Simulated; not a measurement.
# Se4Ge2, PBE with spin-orbit coupling: a self-consistent calculation at fixed positions

Program: an electronic-structure code (development build), plane waves with its own PAW datasets. The cell is a known structure type with other elements put in, at an estimated volume. It was generated, and needn't be a real material.

## Input

Lengths are in Å, energies in eV and positions fractional. Keys for the starting density, mixing and convergence are left out.

```yaml
crystal:
  lattice:
    - [0.0, 5.80787, 0.0]
    - [5.80787, 0.0, 0.0]
    - [2.903935, 2.903935, -4.845014]
  atoms:
    - { symbol: Se, position: [0.375, 0.3637, 0.75] }
    - { symbol: Se, position: [0.6363, 0.125, 0.25] }
    - { symbol: Se, position: [0.875, 0.8863, 0.75] }
    - { symbol: Se, position: [0.1137, 0.625, 0.25] }
    - { symbol: Ge, position: [0.0, 0.0, 0.0] }
    - { symbol: Ge, position: [0.75, 0.25, 0.5] }
kpoints:
  mp_grid: { grid: [4, 4, 4], shift: [0.0, 0.0, 0.5] }
magnetization:
  noncollinear: true
  spin_orbit: true
scf:
  occupations: { method: fermi_dirac }
hamiltonian:
  pseudopotentials: { kind: paw_fr }
  xc: pbe
basis:
  ecutwfc: 420
```

## Result

- Free energy: -30468.5358 eV per cell, -5078.0893 eV per atom (its zero depends on the PAW datasets)
- Energy extrapolated to zero smearing: -30468.5358 eV per cell
- Valence electrons: 92
- k-points at the start of the run: 64 (the crystal's symmetry wasn't imposed)
- Spin: spinor wavefunctions, with every site's spin moment under 0.01 μB

Electrons near each atom are the smooth valence density's integral over a sphere (radii in Å: Se 1.40, Ge 1.40). The spheres may overlap, only waves up to 11 Å⁻¹ are summed, and the values aren't ionic charges.

| Atom | Electrons |
|---|---|
| Se 1 | 15.04 |
| Se 2 | 15.04 |
| Se 3 | 15.04 |
| Se 4 | 15.04 |
| Ge 5 | 13.19 |
| Ge 6 | 13.19 |

Long-wave Fourier components of the smooth valence density, as its integral over the cell times exp(-iG·r), in electrons:

| h k l | d, Å | Re | Im |
|---|---|---|---|
| 0 1 0 | 4.982 | 13.1 | -13.1 |
| 1 0 0 | 4.982 | 13.1 | 13.1 |
| 0 1 1 | 4.982 | 13.1 | 13.1 |
| 1 0 1 | 4.982 | 13.1 | -13.1 |
| 1 1 0 | 3.133 | 19.7 | 44.6 |
| 1 1 2 | 3.133 | 19.7 | -44.6 |
| 1 -1 1 | 3.133 | 19.7 | 44.6 |
| 1 -1 -1 | 3.133 | 19.7 | -44.6 |
| 0 2 1 | 2.904 | -23.5 | 0.00 |
| 2 0 1 | 2.904 | -23.5 | 0.00 |
| 0 1 -1 | 2.823 | 8.06 | 8.06 |
| 1 0 -1 | 2.823 | 8.06 | -8.06 |
| 0 1 2 | 2.823 | 8.06 | -8.06 |
| 1 0 2 | 2.823 | 8.06 | 8.06 |

This state isn't known to be the ground state.
